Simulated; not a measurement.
# Cs2Lu2Cd2Te6, r2SCAN: a self-consistent calculation at fixed positions

Program: an electronic-structure code (development build), plane waves with its own PAW datasets. The cell is strained, with displaced atoms. It was generated, and needn't be a real material.

## Input

Lengths are in Å, energies in eV and positions fractional. Keys for the starting density, mixing and convergence are left out.

```yaml
crystal:
  lattice:
    - [4.087246, -0.098431, -0.078632]
    - [2.230129, -8.468517, 0.154896]
    - [0.206523, 0.269205, -11.526221]
  atoms:
    - { symbol: Cs, position: [0.748073, 0.510949, 0.266279] }
    - { symbol: Cs, position: [0.312261, 0.502845, 0.737005] }
    - { symbol: Lu, position: [0.093167, 0.991195, 0.485786] }
    - { symbol: Lu, position: [0.915018, 0.012146, 0.000204] }
    - { symbol: Cd, position: [0.502847, 0.102329, 0.274382] }
    - { symbol: Cd, position: [0.438073, 0.925662, 0.747144] }
    - { symbol: Te, position: [0.432219, 0.268594, 0.464987] }
    - { symbol: Te, position: [0.510867, 0.781359, 0.935475] }
    - { symbol: Te, position: [0.621443, 0.746597, 0.536841] }
    - { symbol: Te, position: [0.39574, 0.226231, 0.04769] }
    - { symbol: Te, position: [0.021197, 0.86944, 0.26517] }
    - { symbol: Te, position: [0.987297, 0.132428, 0.772669] }
kpoints:
  mp_grid: { grid: [5, 2, 2], shift: [0.5, 0.0, 0.0] }
magnetization:
  spin_polarized: false
scf:
  occupations: { method: fermi_dirac }
  lower_state_search: "off"
hamiltonian:
  pseudopotentials: { kind: paw }
  xc: r2scan
basis:
  ecutwfc: 500
```

## Result

- Free energy: -99373.2349 eV per cell, -8281.1029 eV per atom (its zero depends on the PAW datasets)
- Energy extrapolated to zero smearing: -99373.2348 eV per cell
- Valence electrons: 204
- k-points at the start of the run: 12
- Spin: not polarised

Electrons near each atom are the smooth valence density's integral over a sphere (radii in Å: Cs 1.40, Lu 1.40, Cd 1.40, Te 1.40). The spheres may overlap, only waves up to 11 Å⁻¹ are summed, and the values aren't ionic charges.

| Atom | Electrons |
|---|---|
| Cs 1 | 6.70 |
| Cs 2 | 6.70 |
| Lu 3 | 22.88 |
| Lu 4 | 23.11 |
| Cd 5 | 18.97 |
| Cd 6 | 19.26 |
| Te 7 | 14.27 |
| Te 8 | 14.38 |
| Te 9 | 14.30 |
| Te 10 | 14.40 |
| Te 11 | 14.36 |
| Te 12 | 14.56 |

Long-wave Fourier components of the smooth valence density, as its integral over the cell times exp(-iG·r), in electrons:

| h k l | d, Å | Re | Im |
|---|---|---|---|
| 0 0 1 | 11.510 | -5.09 | -0.29 |
| 0 1 0 | 8.405 | 86.6 | -2.79 |
| 0 1 -1 | 6.948 | 19.7 | -5.08 |
| 0 1 1 | 6.639 | -8.00 | -4.28 |
| 0 0 2 | 5.755 | 15.6 | 17.2 |
| 0 1 -2 | 4.858 | 10.9 | -12.1 |
| 0 1 2 | 4.646 | 8.11 | 10.4 |
| 0 2 0 | 4.203 | 15.3 | -0.84 |
| 1 1 0 | 4.011 | 8.22 | -5.13 |
| 0 2 -1 | 4.010 | 6.82 | -8.96 |
| 1 0 0 | 3.924 | -15.2 | -9.75 |
| 0 2 1 | 3.888 | -6.50 | -5.24 |
| 0 0 3 | 3.837 | 2.69 | -4.30 |
| 1 1 1 | 3.819 | 40.7 | 12.6 |

This state isn't known to be the ground state.
